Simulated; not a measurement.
# Ru4Ce2, r2SCAN +U: a self-consistent calculation at fixed positions

Program: an electronic-structure code (development build), plane waves with its own PAW datasets. The cell is a known structure type with other elements put in, then strained and with its atoms displaced. It was generated, and needn't be a real material.

## Input

Lengths are in Å, energies in eV and positions fractional. Keys for the starting density, mixing and convergence are left out.

```yaml
crystal:
  lattice:
    - [-0.009546, 3.874835, 3.896564]
    - [3.834004, -0.011672, 3.898689]
    - [3.771129, 3.814085, 0.051203]
  atoms:
    - { symbol: Ru, position: [0.612623, 0.574497, 0.725929] }
    - { symbol: Ru, position: [0.136856, 0.679631, 0.585485] }
    - { symbol: Ru, position: [0.650404, 0.618998, 0.101188] }
    - { symbol: Ru, position: [0.62094, 0.150117, 0.67661] }
    - { symbol: Ce, position: [0.05547, 0.96729, 0.000647] }
    - { symbol: Ce, position: [0.228181, 0.236236, 0.281636] }
kpoints:
  mp_grid: { grid: [4, 4, 4], shift: [0.0, 0.5, 0.5] }
magnetization:
  spin_polarized: false
scf:
  occupations: { method: methfessel_paxton, width: 0.0171 }
hamiltonian:
  pseudopotentials: { kind: paw }
  xc: r2scan
  hubbard:
    projectors: all-electron-ortho-atomic
    sites:
      - { species: Ce, l: f, u_eff: 2.72 }
      - { species: Ru, l: d, u_eff: 3.77 }
basis:
  ecutwfc: 500
```

## Result

- Free energy: -36725.8438 eV per cell, -6120.9740 eV per atom (its zero depends on the PAW datasets)
- Energy extrapolated to zero smearing: -36725.8438 eV per cell
- Valence electrons: 88
- k-points at the start of the run: 32
- Spin: not polarised

Electrons near each atom are the smooth valence density's integral over a sphere (radii in Å: Ru 1.40, Ce 1.40). The spheres may overlap, only waves up to 11 Å⁻¹ are summed, and the values aren't ionic charges.

| Atom | Electrons |
|---|---|
| Ru 1 | 15.52 |
| Ru 2 | 15.30 |
| Ru 3 | 15.44 |
| Ru 4 | 15.33 |
| Ce 5 | 9.39 |
| Ce 6 | 9.38 |

Eigenvalues of the Hubbard occupation matrices (for one spin):

- Ru 1 4d: 0.63 0.67 0.73 0.80 0.85
- Ru 2 4d: 0.64 0.69 0.77 0.79 0.82
- Ru 3 4d: 0.67 0.68 0.72 0.77 0.83
- Ru 4 4d: 0.62 0.67 0.79 0.81 0.82
- Ce 5 4f: 0.03 0.05 0.05 0.06 0.07 0.09 0.09
- Ce 6 4f: 0.03 0.04 0.05 0.06 0.07 0.09 0.10

Long-wave Fourier components of the smooth valence density, as its integral over the cell times exp(-iG·r), in electrons:

| h k l | d, Å | Re | Im |
|---|---|---|---|
| 0 1 0 | 4.467 | -10.6 | 9.64 |
| 1 0 0 | 4.463 | -9.91 | 7.63 |
| 1 1 1 | 4.448 | -13.1 | -7.67 |
| 0 0 1 | 4.370 | -2.31 | 15.4 |
| 1 1 0 | 3.872 | 9.57 | -2.43 |
| 1 0 1 | 3.849 | -12.0 | 0.28 |
| 0 1 1 | 3.807 | -1.59 | 1.07 |
| 2 1 1 | 2.748 | 6.32 | -2.45 |
| 1 2 1 | 2.734 | 7.74 | 1.36 |
| 1 -1 0 | 2.733 | 6.74 | -9.64 |
| 0 1 -1 | 2.712 | 1.90 | 3.54 |
| 1 0 -1 | 2.695 | 4.85 | 14.1 |
| 1 1 2 | 2.681 | 7.56 | -1.39 |
| 2 2 1 | 2.343 | 7.19 | -16.3 |

This state isn't known to be the ground state.
